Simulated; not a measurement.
# F, r2SCAN: a self-consistent calculation at fixed positions

Program: an electronic-structure code (development build), plane waves with its own PAW datasets. The system is an isolated atom, molecule or cluster in a periodic box.

## Input

Lengths are in Å, energies in eV and positions fractional. Keys for the starting density, mixing and convergence are left out.

```yaml
crystal:
  lattice:
    - [8.918966, 0.0, 0.0]
    - [0.0, 10.534023, 0.0]
    - [0.0, 0.0, 10.275145]
  atoms:
    - { symbol: F, position: [0.218903, 0.783612, 0.766421] }
kpoints:
  mp_grid: { grid: [1, 1, 1], shift: [0.0, 0.0, 0.0] }
magnetization:
  spin_polarized: false
scf:
  occupations: { method: fermi_dirac }
  lower_state_search: "off"
hamiltonian:
  pseudopotentials: { kind: paw }
  xc: r2scan
basis:
  ecutwfc: 500
```

## Result

- Free energy: -804.8860 eV per cell, -804.8860 eV per atom (its zero depends on the PAW datasets)
- Energy extrapolated to zero smearing: -804.7508 eV per cell
- Valence electrons: 7
- k-points at the start of the run: 1
- Spin: not polarised

Electrons near each atom are the smooth valence density's integral over a sphere (radii in Å: F 0.96). The spheres may overlap, only waves up to 11 Å⁻¹ are summed, and the values aren't ionic charges.

| Atom | Electrons |
|---|---|
| F 1 | 6.26 |

Long-wave Fourier components of the smooth valence density, as its integral over the cell times exp(-iG·r), in electrons:

| h k l | d, Å | Re | Im |
|---|---|---|---|
| 0 1 0 | 10.534 | 1.43 | 6.68 |
| 0 0 1 | 10.275 | 0.70 | 6.78 |
| 1 0 0 | 8.919 | 1.31 | -6.63 |
| 0 1 1 | 7.355 | -6.33 | 2.06 |
| 0 1 -1 | 7.355 | 6.62 | -0.72 |
| 1 1 0 | 6.807 | 6.60 | -0.10 |
| 1 -1 0 | 6.807 | -6.06 | -2.61 |
| 1 0 1 | 6.736 | 6.57 | 0.61 |
| 1 0 -1 | 6.736 | -6.30 | -1.94 |
| 1 1 1 | 5.675 | 0.76 | 6.39 |
| 1 1 -1 | 5.675 | 0.56 | -6.41 |
| 1 -1 1 | 5.675 | 1.92 | -6.14 |
| 1 -1 -1 | 5.675 | -3.14 | 5.62 |
| 0 2 0 | 5.267 | -5.79 | 2.60 |

This state isn't known to be the ground state.
